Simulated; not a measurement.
# SbNiHo, PBE: a self-consistent calculation at fixed positions

Program: an electronic-structure code (development build), plane waves with its own PAW datasets. The cell is a known structure type with other elements put in, then strained and with its atoms displaced. It was generated, and needn't be a real material.

## Input

Lengths are in Å, energies in eV and positions fractional. Keys for the starting density, mixing and convergence are left out.

```yaml
crystal:
  lattice:
    - [0.015972, 3.11194, 3.113372]
    - [3.10923, 0.014784, 3.11456]
    - [3.121543, 3.12544, 0.002471]
  atoms:
    - { symbol: Sb, position: [0.995045, 0.001856, 0.991376] }
    - { symbol: Ni, position: [0.248029, 0.249175, 0.230399] }
    - { symbol: Ho, position: [0.479587, 0.510855, 0.502418] }
kpoints:
  mp_grid: { grid: [5, 5, 5], shift: [0.5, 0.0, 0.5] }
magnetization:
  spin_polarized: true
scf:
  occupations: { method: fermi_dirac, width: 0.1145 }
hamiltonian:
  pseudopotentials: { kind: paw }
  xc: pbe
basis:
  ecutwfc: 420
```

## Result

- Free energy: -23645.8296 eV per cell, -7881.9432 eV per atom (its zero depends on the PAW datasets)
- Energy extrapolated to zero smearing: -23645.7750 eV per cell
- Valence electrons: 54
- k-points at the start of the run: 63
- Spin: collinear
- Total spin moment of the cell: about 3.9 μB

Electrons near each atom are the smooth valence density's integral over a sphere (radii in Å: Sb 1.40, Ni 1.38, Ho 1.40). The spheres may overlap, only waves up to 11 Å⁻¹ are summed, and the values aren't ionic charges. The spin moments are the program's own, from other spheres that don't overlap.

| Atom | Electrons | Spin moment, μB |
|---|---|---|
| Sb 1 | 13.29 | 0.00 |
| Ni 2 | 17.89 | 0.08 |
| Ho 3 | 19.02 | 3.74 |

Long-wave Fourier components of the smooth valence density, as its integral over the cell times exp(-iG·r), in electrons:

| h k l | d, Å | Re | Im |
|---|---|---|---|
| 1 1 1 | 3.604 | -6.99 | 14.7 |
| 0 0 1 | 3.601 | -3.08 | -13.9 |
| 0 1 0 | 3.582 | -4.77 | -13.8 |
| 1 0 0 | 3.580 | -4.60 | -16.4 |
| 1 1 0 | 3.113 | 9.07 | 0.76 |
| 1 0 1 | 3.111 | 9.10 | 0.46 |
| 0 1 1 | 3.107 | 9.13 | -2.54 |
| 1 1 2 | 2.209 | 27.8 | 4.10 |
| 2 1 1 | 2.201 | 27.8 | 4.19 |
| 1 2 1 | 2.200 | 28.0 | 1.81 |
| 0 1 -1 | 2.200 | 28.0 | -2.30 |
| 1 0 -1 | 2.198 | 27.9 | 0.08 |
| 1 -1 0 | 2.189 | 27.8 | 2.37 |
| 2 1 2 | 1.881 | -0.49 | -9.98 |

This state isn't known to be the ground state. An open f shell has many self-consistent states, and a run often ends in a higher one.
